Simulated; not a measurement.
# Ho4Se8, r2SCAN: a self-consistent calculation at fixed positions

Program: an electronic-structure code (development build), plane waves with its own PAW datasets. The cell is a known structure type with other elements put in, then strained and with its atoms displaced. It was generated, and needn't be a real material.

## Input

Lengths are in Å, energies in eV and positions fractional. Keys for the starting density, mixing and convergence are left out.

```yaml
crystal:
  lattice:
    - [3.672774, 0.002192, 0.025573]
    - [-1.834489, 3.164481, -0.015895]
    - [0.187633, -0.026341, 26.879787]
  atoms:
    - { symbol: Ho, position: [0.998738, 0.990833, 0.251281] }
    - { symbol: Ho, position: [0.018138, 0.012394, 0.751627] }
    - { symbol: Se, position: [0.99997, 0.003649, 0.433948] }
    - { symbol: Se, position: [0.014096, 0.030833, 0.567345] }
    - { symbol: Se, position: [0.66526, 0.364673, 0.185392] }
    - { symbol: Se, position: [0.652054, 0.300395, 0.815602] }
    - { symbol: Ho, position: [0.310741, 0.679799, 0.500651] }
    - { symbol: Ho, position: [0.003188, 0.006215, 0.998672] }
    - { symbol: Se, position: [0.67884, 0.339837, 0.31695] }
    - { symbol: Se, position: [0.684824, 0.332888, 0.680301] }
    - { symbol: Se, position: [0.346241, 0.674309, 0.064928] }
    - { symbol: Se, position: [0.357138, 0.693506, 0.934925] }
kpoints:
  mp_grid: { grid: [6, 6, 1], shift: [0.0, 0.5, 0.5] }
magnetization:
  spin_polarized: false
scf:
  occupations: { method: fermi_dirac }
  lower_state_search: standard
hamiltonian:
  pseudopotentials: { kind: paw }
  xc: r2scan
basis:
  ecutwfc: 500
```

## Result

- Free energy: -89149.8305 eV per cell, -7429.1525 eV per atom (its zero depends on the PAW datasets)
- Energy extrapolated to zero smearing: -89149.1862 eV per cell
- Valence electrons: 212
- k-points at the start of the run: 18
- Spin: not polarised

Electrons near each atom are the smooth valence density's integral over a sphere (radii in Å: Ho 1.40, Se 1.40). The spheres may overlap, only waves up to 11 Å⁻¹ are summed, and the values aren't ionic charges.

| Atom | Electrons |
|---|---|
| Ho 1 | 19.04 |
| Ho 2 | 19.00 |
| Se 3 | 15.00 |
| Se 4 | 14.99 |
| Se 5 | 15.02 |
| Se 6 | 15.06 |
| Ho 7 | 19.01 |
| Ho 8 | 19.05 |
| Se 9 | 15.02 |
| Se 10 | 14.91 |
| Se 11 | 15.00 |
| Se 12 | 15.05 |

Long-wave Fourier components of the smooth valence density, as the integral over the cell of the density times exp(-iG·r), in electrons:

| h k l | d, Å | Re | Im |
|---|---|---|---|
| 0 0 1 | 26.878 | -0.40 | 0.23 |
| 0 0 2 | 13.439 | 0.52 | 0.55 |
| 0 0 3 | 8.959 | 1.34 | 1.90 |
| 0 0 4 | 6.719 | 63.7 | -1.14 |
| 0 0 5 | 5.376 | 2.96 | -0.63 |
| 0 0 6 | 4.480 | 0.99 | 3.53 |
| 0 0 7 | 3.840 | -3.28 | 0.97 |
| 0 0 8 | 3.360 | -33.8 | -1.95 |
| 1 0 0 | 3.178 | 24.3 | 5.62 |
| 1 -1 0 | 3.175 | 20.9 | -8.04 |
| 0 1 0 | 3.166 | 26.7 | -8.52 |
| 1 0 1 | 3.160 | -12.3 | -4.51 |
| 1 -1 1 | 3.158 | -8.63 | 2.93 |
| 1 0 -1 | 3.152 | -17.0 | -3.50 |

This state isn't known to be the ground state. Spin polarisation was switched off, and a magnetic state may lie much lower.
